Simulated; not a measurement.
# Sb8Ir7ZnBa4, r2SCAN: a self-consistent calculation at fixed positions

Program: an electronic-structure code (development build), plane waves with its own PAW datasets. The cell is a crystal's, with a point defect. It was generated, and needn't be a real material.

## Input

Lengths are in Å, energies in eV and positions fractional. Keys for the starting density, mixing and convergence are left out.

```yaml
crystal:
  lattice:
    - [-0.032587, 8.402886, 0.098582]
    - [8.610526, -0.032587, -0.036074]
    - [2.173218, 2.014054, -6.67477]
  atoms:
    - { symbol: Sb, position: [0.197214, 0.184843, 0.277296] }
    - { symbol: Sb, position: [0.174453, 0.677958, 0.286526] }
    - { symbol: Sb, position: [0.678333, 0.138672, 0.302128] }
    - { symbol: Sb, position: [0.669728, 0.676742, 0.286695] }
    - { symbol: Sb, position: [0.319418, 0.334805, 0.708049] }
    - { symbol: Sb, position: [0.314603, 0.802381, 0.705171] }
    - { symbol: Sb, position: [0.816362, 0.314904, 0.710897] }
    - { symbol: Sb, position: [0.825027, 0.84547, 0.697274] }
    - { symbol: Ir, position: [0.367475, 0.072647, 0.5205] }
    - { symbol: Ir, position: [0.372264, 0.636407, 0.509396] }
    - { symbol: Ir, position: [0.867501, 0.123206, 0.479516] }
    - { symbol: Ir, position: [0.866547, 0.638317, 0.502142] }
    - { symbol: Ir, position: [0.084459, 0.379387, 0.483818] }
    - { symbol: Ir, position: [0.10889, 0.865035, 0.517339] }
    - { symbol: Ir, position: [0.586225, 0.381421, 0.494025] }
    - { symbol: Zn, position: [0.609889, 0.866645, 0.490996] }
    - { symbol: Ba, position: [0.997563, 0.008708, 0.014482] }
    - { symbol: Ba, position: [0.025918, 0.525888, 0.959381] }
    - { symbol: Ba, position: [0.515227, 0.007626, 0.986921] }
    - { symbol: Ba, position: [0.502252, 0.498628, 0.997115] }
kpoints:
  mp_grid: { grid: [3, 3, 3], shift: [0.0, 0.0, 0.5] }
magnetization:
  spin_polarized: false
scf:
  occupations: { method: fermi_dirac }
  lower_state_search: "off"
hamiltonian:
  pseudopotentials: { kind: paw }
  xc: r2scan
basis:
  ecutwfc: 500
```

## Result

- Free energy: -162821.9644 eV per cell, -8141.0982 eV per atom (its zero depends on the PAW datasets)
- Energy extrapolated to zero smearing: -162821.7693 eV per cell
- Valence electrons: 291
- k-points at the start of the run: 14
- Spin: not polarised

Electrons near each atom are the smooth valence density's integral over a sphere (radii in Å: Sb 1.40, Ir 1.40, Zn 1.40, Ba 1.40). The spheres may overlap, only waves up to 11 Å⁻¹ are summed, and the values aren't ionic charges.

| Atom | Electrons |
|---|---|
| Sb 1 | 13.35 |
| Sb 2 | 13.43 |
| Sb 3 | 13.65 |
| Sb 4 | 13.51 |
| Sb 5 | 13.49 |
| Sb 6 | 14.03 |
| Sb 7 | 13.46 |
| Sb 8 | 13.67 |
| Ir 9 | 16.29 |
| Ir 10 | 16.45 |
| Ir 11 | 16.38 |
| Ir 12 | 16.13 |
| Ir 13 | 16.21 |
| Ir 14 | 16.31 |
| Ir 15 | 16.16 |
| Zn 16 | 11.83 |
| Ba 17 | 7.38 |
| Ba 18 | 7.40 |
| Ba 19 | 7.39 |
| Ba 20 | 7.37 |

Long-wave Fourier components of the smooth valence density, as its integral over the cell times exp(-iG·r), in electrons:

| h k l | d, Å | Re | Im |
|---|---|---|---|
| 0 1 0 | 8.176 | 1.96 | 6.56 |
| 1 0 0 | 8.069 | 1.80 | -3.60 |
| 0 0 1 | 6.689 | -114 | 1.54 |
| 0 1 1 | 6.220 | -2.93 | -8.01 |
| 1 0 1 | 6.045 | 1.45 | 0.01 |
| 1 -1 0 | 6.036 | -3.62 | 3.82 |
| 1 1 0 | 5.490 | 6.08 | 5.01 |
| 1 1 1 | 5.445 | -6.58 | 9.21 |
| 1 0 -1 | 4.562 | -5.10 | -0.59 |
| 1 -1 -1 | 4.532 | 0.18 | 5.09 |
| 0 1 -1 | 4.528 | 0.41 | -3.12 |
| 1 -1 1 | 4.431 | 8.67 | -2.24 |
| 0 2 1 | 4.108 | -37.1 | -3.74 |
| 0 2 0 | 4.088 | -24.3 | -4.61 |

This state isn't known to be the ground state.
